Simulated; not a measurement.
# EuGe2Os2, r2SCAN: a self-consistent calculation at fixed positions

Program: an electronic-structure code (development build), plane waves with its own PAW datasets. The cell is a known structure type with other elements put in, at an estimated volume. It was generated, and needn't be a real material.

## Input

Lengths are in Å, energies in eV and positions fractional. Keys for the starting density, mixing and convergence are left out.

```yaml
crystal:
  lattice:
    - [0.0, 4.17597783, 0.0]
    - [4.17597783, 0.0, 0.0]
    - [2.08798841, 2.08798841, -5.18050849]
  atoms:
    - { symbol: Eu, position: [0.0, 0.0, 0.0] }
    - { symbol: Ge, position: [0.3739, 0.3739, 0.2522] }
    - { symbol: Ge, position: [0.6261, 0.6261, 0.7478] }
    - { symbol: Os, position: [0.75, 0.25, 0.5] }
    - { symbol: Os, position: [0.25, 0.75, 0.5] }
kpoints:
  mp_grid: { grid: [5, 5, 4], shift: [0.5, 0.5, 0.5] }
magnetization:
  spin_polarized: false
scf:
  occupations: { method: fermi_dirac }
  lower_state_search: standard
hamiltonian:
  pseudopotentials: { kind: paw }
  xc: r2scan
basis:
  ecutwfc: 500
```

## Result

- Free energy: -40175.9085 eV per cell, -8035.1817 eV per atom (its zero depends on the PAW datasets)
- Energy extrapolated to zero smearing: -40175.8159 eV per cell
- Valence electrons: 77
- k-points at the start of the run: 50 (the crystal's symmetry wasn't imposed)
- Spin: not polarised

Electrons near each atom are the smooth valence density's integral over a sphere (radii in Å: Eu 1.40, Ge 1.40, Os 1.40). The spheres may overlap, only waves up to 11 Å⁻¹ are summed, and the values aren't ionic charges.

| Atom | Electrons |
|---|---|
| Eu 1 | 14.73 |
| Ge 2 | 13.64 |
| Ge 3 | 13.64 |
| Os 4 | 15.08 |
| Os 5 | 15.08 |

Long-wave Fourier components of the smooth valence density, as its integral over the cell times exp(-iG·r), in electrons:

| h k l | d, Å | Re | Im |
|---|---|---|---|
| 0 0 1 | 5.181 | -13.1 | 0.00 |
| 0 1 0 | 3.873 | -3.77 | 0.00 |
| 1 0 0 | 3.873 | -3.77 | 0.00 |
| 0 1 1 | 3.873 | -3.77 | 0.00 |
| 1 0 1 | 3.873 | -3.76 | 0.00 |
| 1 -1 0 | 2.953 | 10.7 | 0.00 |
| 1 1 1 | 2.953 | 10.7 | 0.00 |
| 0 1 -1 | 2.661 | 21.5 | 0.00 |
| 1 0 -1 | 2.661 | 21.5 | 0.00 |
| 0 1 2 | 2.661 | 21.5 | 0.00 |
| 1 0 2 | 2.661 | 21.5 | 0.00 |
| 0 0 2 | 2.590 | 5.64 | 0.00 |
| 1 1 0 | 2.565 | 23.1 | 0.00 |
| 1 -1 1 | 2.565 | 23.1 | 0.00 |

This state isn't known to be the ground state.
